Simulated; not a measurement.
# S6P2Ga2, PBE: a self-consistent calculation at fixed positions

Program: an electronic-structure code (development build), plane waves with its own PAW datasets. The cell is a known structure type with other elements put in, then strained and with its atoms displaced. It was generated, and needn't be a real material.

## Input

Lengths are in Å, energies in eV and positions fractional. Keys for the starting density, mixing and convergence are left out.

```yaml
crystal:
  lattice:
    - [6.331543, -0.047329, 0.003977]
    - [-3.130418, 5.44656, -0.012476]
    - [-1.932618, -1.939258, 6.524562]
  atoms:
    - { symbol: S, position: [0.103856, 0.364098, 0.187377] }
    - { symbol: S, position: [0.985663, 0.695619, 0.85399] }
    - { symbol: S, position: [0.242705, 0.233017, 0.694559] }
    - { symbol: S, position: [0.704817, 0.743053, 0.251996] }
    - { symbol: S, position: [0.523475, 0.191323, 0.316245] }
    - { symbol: S, position: [0.476642, 0.878058, 0.73836] }
    - { symbol: P, position: [0.485041, 0.445387, 0.325742] }
    - { symbol: P, position: [0.557983, 0.582364, 0.667966] }
    - { symbol: Ga, position: [0.86494, 0.259082, 0.660513] }
    - { symbol: Ga, position: [0.101247, 0.721041, 0.339378] }
kpoints:
  mp_grid: { grid: [4, 4, 3], shift: [0.5, 0.0, 0.0] }
magnetization:
  spin_polarized: false
scf:
  occupations: { method: fermi_dirac }
  lower_state_search: "off"
hamiltonian:
  pseudopotentials: { kind: paw }
  xc: pbe
basis:
  ecutwfc: 420
```

## Result

- Free energy: -14489.2998 eV per cell, -1448.9300 eV per atom (its zero depends on the PAW datasets)
- Energy extrapolated to zero smearing: -14489.2284 eV per cell
- Valence electrons: 72
- k-points at the start of the run: 24
- Spin: not polarised

Electrons near each atom are the smooth valence density's integral over a sphere (radii in Å: S 1.32, P 1.39, Ga 1.40). The spheres may overlap, only waves up to 11 Å⁻¹ are summed, and the values aren't ionic charges.

| Atom | Electrons |
|---|---|
| S 1 | 5.37 |
| S 2 | 5.13 |
| S 3 | 5.28 |
| S 4 | 5.56 |
| S 5 | 5.84 |
| S 6 | 5.19 |
| P 7 | 6.19 |
| P 8 | 4.72 |
| Ga 9 | 11.75 |
| Ga 10 | 11.74 |

Long-wave Fourier components of the smooth valence density, as its integral over the cell times exp(-iG·r), in electrons:

| h k l | d, Å | Re | Im |
|---|---|---|---|
| 0 0 1 | 6.522 | -15.4 | -0.64 |
| 1 -1 0 | 5.442 | -8.46 | -1.46 |
| 0 1 0 | 5.192 | -8.22 | 0.14 |
| 1 0 0 | 5.065 | 7.88 | 0.05 |
| 1 0 -1 | 5.017 | 7.47 | -1.13 |
| 0 1 -1 | 4.792 | -10.3 | -1.36 |
| 1 -1 -1 | 4.404 | 14.9 | 3.75 |
| 1 -1 1 | 3.985 | -5.10 | -1.62 |
| 0 1 1 | 3.589 | 12.1 | 7.19 |
| 1 0 1 | 3.425 | -8.11 | -0.70 |
| 1 0 -2 | 3.380 | -8.92 | -0.63 |
| 0 0 2 | 3.261 | -23.0 | 0.71 |
| 0 1 -2 | 3.210 | 20.7 | 0.38 |
| 1 1 -1 | 3.130 | -23.5 | -2.13 |

This state isn't known to be the ground state.
